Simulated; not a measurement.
# PtFe3N, r2SCAN50: a self-consistent calculation at fixed positions

Program: an electronic-structure code (development build), plane waves with its own PAW datasets. The cell is a known structure type with other elements put in, at an estimated volume. It was generated, and needn't be a real material.

## Input

Lengths are in Å, energies in eV and positions fractional. Keys for the starting density, mixing and convergence are left out.

```yaml
crystal:
  lattice:
    - [3.90427154, 0.0, 0.0]
    - [0.0, 3.90427154, 0.0]
    - [0.0, 0.0, 3.90427154]
  atoms:
    - { symbol: Pt, position: [0.0, 0.0, 0.0] }
    - { symbol: Fe, position: [0.0, 0.5, 0.5], spin: 4.0 }
    - { symbol: Fe, position: [0.5, 0.0, 0.5], spin: 4.0 }
    - { symbol: Fe, position: [0.5, 0.5, 0.0], spin: 4.0 }
    - { symbol: "N", position: [0.5, 0.5, 0.5] }
kpoints:
  mp_grid: { grid: [5, 5, 5], shift: [0, 0, 0] }
magnetization:
  spin_polarized: true
scf:
  occupations: { method: fermi_dirac }
hamiltonian:
  pseudopotentials: { kind: paw }
  xc: r2scan50
basis:
  ecutwfc: 500
```

## Result

- Free energy: -26362.8587 eV per cell, -5272.5717 eV per atom (its zero depends on the PAW datasets)
- Energy extrapolated to zero smearing: -26362.8577 eV per cell
- Valence electrons: 71
- k-points at the start of the run: 10
- Spin: collinear
- Total spin moment of the cell: about 3.4 μB

Electrons near each atom are the smooth valence density's integral over a sphere (radii in Å: Pt 1.40, Fe 1.40, N 1.02). The spheres may overlap, only waves up to 11 Å⁻¹ are summed, and the values aren't ionic charges. The spin moments are the program's own, from other spheres that don't overlap.

| Atom | Electrons | Spin moment, μB |
|---|---|---|
| Pt 1 | 17.24 | 0.08 |
| Fe 2 | 15.90 | 3.20 |
| Fe 3 | 15.89 | -3.31 |
| Fe 4 | 15.85 | 3.36 |
| N 5 | 5.30 | -0.03 |

Long-wave Fourier components of the smooth valence density, as its integral over the cell times exp(-iG·r), in electrons:

| h k l | d, Å | Re | Im |
|---|---|---|---|
| 0 0 1 | 3.904 | -3.45 | 0.00 |
| 0 1 0 | 3.904 | -3.38 | 0.00 |
| 1 0 0 | 3.904 | -3.38 | 0.00 |
| 0 1 1 | 2.761 | 2.46 | 0.00 |
| 0 1 -1 | 2.761 | 2.46 | 0.00 |
| 1 0 1 | 2.761 | 2.37 | 0.00 |
| 1 0 -1 | 2.761 | 2.43 | 0.00 |
| 1 1 0 | 2.761 | 2.40 | 0.00 |
| 1 -1 0 | 2.761 | 2.40 | 0.00 |
| 1 1 1 | 2.254 | 33.2 | 0.00 |
| 1 1 -1 | 2.254 | 33.1 | 0.00 |
| 1 -1 1 | 2.254 | 33.2 | 0.00 |
| 1 -1 -1 | 2.254 | 33.1 | 0.00 |
| 0 0 2 | 1.952 | 32.9 | 0.00 |

This state isn't known to be the ground state. A hybrid can settle in a wrong state on a partly filled d or f shell, so these values are doubtful.
